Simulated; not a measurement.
# ThAg2, a composed functional: a self-consistent calculation at fixed positions

Program: an electronic-structure code (development build), plane waves with its own PAW datasets. The cell matches entry 1509724 of the Crystallography Open Database, at 1.036 times its volume per atom.

## Input

Lengths are in Å, energies in eV and positions fractional. Keys for the starting density, mixing and convergence are left out.

```yaml
crystal:
  lattice:
    - [2.447531, 4.239242, 0.0]
    - [-2.447531, 4.239242, 0.0]
    - [0.0, 0.0, 3.39426]
  atoms:
    - { symbol: Th, position: [0.0, 0.0, 0.0] }
    - { symbol: Ag, position: [0.3333, 0.3334, 0.5] }
    - { symbol: Ag, position: [0.6666, 0.6667, 0.5] }
kpoints:
  mp_grid: { grid: [4, 4, 5], shift: [0.0, 0.0, 0.5] }
magnetization:
  spin_polarized: false
scf:
  occupations: { method: fermi_dirac }
  lower_state_search: "off"
hamiltonian:
  pseudopotentials: { kind: paw }
  xc: { exchange: slater, correlation: vwn5 }
basis:
  ecutwfc: 420
```

## Result

- Free energy: -27791.1462 eV per cell, -9263.7154 eV per atom (its zero depends on the PAW datasets)
- Energy extrapolated to zero smearing: -27791.0914 eV per cell
- Valence electrons: 50
- k-points at the start of the run: 21
- Spin: not polarised

Electrons near each atom are the smooth valence density's integral over a sphere (radii in Å: Th 1.40, Ag 1.40). The spheres may overlap, only waves up to 11 Å⁻¹ are summed, and the values aren't ionic charges.

| Atom | Electrons |
|---|---|
| Th 1 | 8.50 |
| Ag 2 | 18.15 |
| Ag 3 | 18.15 |

Long-wave Fourier components of the smooth valence density, as its integral over the cell times exp(-iG·r), in electrons:

| h k l | d, Å | Re | Im |
|---|---|---|---|
| 0 1 0 | 4.239 | -8.81 | 0.00 |
| 1 0 0 | 4.239 | -8.81 | 0.00 |
| 1 1 0 | 4.239 | -8.80 | 0.00 |
| 0 0 1 | 3.394 | -22.8 | 0.00 |
| 0 1 1 | 2.650 | 14.2 | 0.00 |
| 0 1 -1 | 2.650 | 14.2 | 0.00 |
| 1 0 1 | 2.650 | 14.2 | 0.00 |
| 1 0 -1 | 2.650 | 14.2 | 0.00 |
| 1 1 1 | 2.650 | 14.1 | 0.00 |
| 1 1 -1 | 2.650 | 14.1 | 0.00 |
| 1 -1 0 | 2.447 | 23.4 | 0.01 |
| 1 2 0 | 2.447 | 23.4 | -0.01 |
| 2 1 0 | 2.447 | 23.4 | 0.01 |
| 0 2 0 | 2.120 | -7.54 | 0.01 |

This state isn't known to be the ground state.
